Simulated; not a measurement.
# Zn2SrBe2, PBE: a self-consistent calculation at fixed positions

Program: an electronic-structure code (development build), plane waves with its own PAW datasets. The cell is a known structure type with other elements put in, at an estimated volume. It was generated, and needn't be a real material.

## Input

Lengths are in Å, energies in eV and positions fractional. Keys for the starting density, mixing and convergence are left out.

```yaml
crystal:
  lattice:
    - [1.982724, 3.434175, 0.0]
    - [-1.982724, 3.434175, 0.0]
    - [0.0, 0.0, 6.799421]
  atoms:
    - { symbol: Zn, position: [0.3333, 0.3334, 0.6311] }
    - { symbol: Zn, position: [0.6667, 0.6666, 0.3689] }
    - { symbol: Sr, position: [0.0, 0.0, 0.0] }
    - { symbol: Be, position: [0.3333, 0.3334, 0.2688] }
    - { symbol: Be, position: [0.6667, 0.6666, 0.7312] }
kpoints:
  mp_grid: { grid: [5, 5, 3], shift: [0.0, 0.0, 0.5] }
magnetization:
  spin_polarized: false
scf:
  occupations: { method: fermi_dirac }
  lower_state_search: "off"
hamiltonian:
  pseudopotentials: { kind: paw }
  xc: pbe
basis:
  ecutwfc: 420
```

## Result

- Free energy: -10365.6763 eV per cell, -2073.1353 eV per atom (its zero depends on the PAW datasets)
- Energy extrapolated to zero smearing: -10365.6233 eV per cell
- Valence electrons: 38
- k-points at the start of the run: 24
- Spin: not polarised

Electrons near each atom are the smooth valence density's integral over a sphere (radii in Å: Zn 1.40, Sr 1.40, Be 1.31). The spheres may overlap, only waves up to 11 Å⁻¹ are summed, and the values aren't ionic charges.

| Atom | Electrons |
|---|---|
| Zn 1 | 11.24 |
| Zn 2 | 11.24 |
| Sr 3 | 8.13 |
| Be 4 | 1.77 |
| Be 5 | 1.77 |

Long-wave Fourier components of the smooth valence density, as its integral over the cell times exp(-iG·r), in electrons:

| h k l | d, Å | Re | Im |
|---|---|---|---|
| 0 0 1 | 6.799 | -7.11 | 0.00 |
| 0 1 0 | 3.434 | -4.42 | 0.00 |
| 1 0 0 | 3.434 | -4.41 | 0.00 |
| 1 1 0 | 3.434 | -4.41 | 0.00 |
| 0 0 2 | 3.400 | 2.42 | 0.00 |
| 0 1 1 | 3.065 | 20.4 | 0.00 |
| 0 1 -1 | 3.065 | 0.69 | 0.00 |
| 1 0 1 | 3.065 | 20.4 | 0.00 |
| 1 0 -1 | 3.065 | 0.68 | 0.00 |
| 1 1 1 | 3.065 | 0.68 | 0.00 |
| 1 1 -1 | 3.065 | 20.4 | 0.00 |
| 0 1 2 | 2.416 | -8.29 | 0.00 |
| 0 1 -2 | 2.416 | 16.8 | 0.00 |
| 1 0 2 | 2.416 | -8.30 | 0.00 |

This state isn't known to be the ground state.
